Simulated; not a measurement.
# Ni5Gd, r2SCAN with spin-orbit coupling: a self-consistent calculation at fixed positions

Program: an electronic-structure code (development build), plane waves with its own PAW datasets. The cell matches entry 1523401 of the Crystallography Open Database, at 1.024 times its volume per atom.

## Input

Lengths are in Å, energies in eV and positions fractional. Keys for the starting density, mixing and convergence are left out.

```yaml
crystal:
  lattice:
    - [4.947501, 0.0, 0.0]
    - [-2.473751, 4.284663, 0.0]
    - [0.0, 0.0, 3.996098]
  atoms:
    - { symbol: Ni, position: [0.3333, 0.6667, 0.0], spin: 2, spin_axis: [0.0, 0.0, 1.0] }
    - { symbol: Ni, position: [0.6666, 0.3333, 0.0], spin: -2, spin_axis: [0.0, 0.0, 1.0] }
    - { symbol: Gd, position: [0.0, 0.0, 0.0], spin: 7, spin_axis: [0.0, 0.0, 1.0] }
    - { symbol: Ni, position: [0.5, 0.0, 0.5], spin: -2, spin_axis: [0.0, 0.0, 1.0] }
    - { symbol: Ni, position: [0.5, 0.5, 0.5], spin: 2, spin_axis: [0.0, 0.0, 1.0] }
    - { symbol: Ni, position: [0.0, 0.5, 0.5], spin: -2, spin_axis: [0.0, 0.0, 1.0] }
kpoints:
  mp_grid: { grid: [4, 4, 5], shift: [0.0, 0.0, 0.0] }
magnetization:
  noncollinear: true
  spin_orbit: true
scf:
  occupations: { method: fermi_dirac, width: 0.0174 }
hamiltonian:
  pseudopotentials: { kind: paw_fr }
  xc: r2scan
basis:
  ecutwfc: 500
```

## Result

- Free energy: -38547.7697 eV per cell, -6424.6283 eV per atom (its zero depends on the PAW datasets)
- Energy extrapolated to zero smearing: -38547.7670 eV per cell
- Valence electrons: 108
- k-points at the start of the run: 48
- Spin: spinor wavefunctions
- Total spin moment of the cell: about (0.0, 0.0, 4.9) μB

Electrons near each atom are the smooth valence density's integral over a sphere (radii in Å: Ni 1.38, Gd 1.40). The spheres may overlap, only waves up to 11 Å⁻¹ are summed, and the values aren't ionic charges. The spin moments are the program's own, under a smooth weight round each atom that overlaps its neighbours', so an atom can show some of a neighbour's spin and they needn't add up to the total.

| Atom | Electrons | Spin moment (x, y, z), μB |
|---|---|---|
| Ni 1 | 17.86 | 0.00, 0.00, -0.45 |
| Ni 2 | 17.86 | 0.00, 0.00, -0.45 |
| Gd 3 | 15.72 | 0.00, 0.00, 6.82 |
| Ni 4 | 17.83 | 0.00, 0.00, -0.58 |
| Ni 5 | 17.83 | 0.00, 0.00, -0.58 |
| Ni 6 | 17.83 | 0.00, 0.00, -0.58 |

Long-wave Fourier components of the smooth valence density, as its integral over the cell times exp(-iG·r), in electrons:

| h k l | d, Å | Re | Im |
|---|---|---|---|
| 0 1 0 | 4.285 | -17.9 | 0.00 |
| 1 -1 0 | 4.285 | -17.9 | 0.00 |
| 1 0 0 | 4.285 | -17.9 | 0.00 |
| 0 0 1 | 3.996 | -2.40 | 0.00 |
| 0 1 1 | 2.922 | 10.2 | 0.00 |
| 0 1 -1 | 2.922 | 10.2 | 0.00 |
| 1 -1 1 | 2.922 | 10.1 | 0.00 |
| 1 -1 -1 | 2.922 | 10.1 | 0.00 |
| 1 0 1 | 2.922 | 10.1 | 0.00 |
| 1 0 -1 | 2.922 | 10.1 | 0.00 |
| 1 -2 0 | 2.474 | 20.7 | 0.01 |
| 1 1 0 | 2.474 | 20.7 | 0.01 |
| 2 -1 0 | 2.474 | 20.7 | 0.02 |
| 0 2 0 | 2.142 | 29.2 | 0.00 |

This state isn't known to be the ground state.
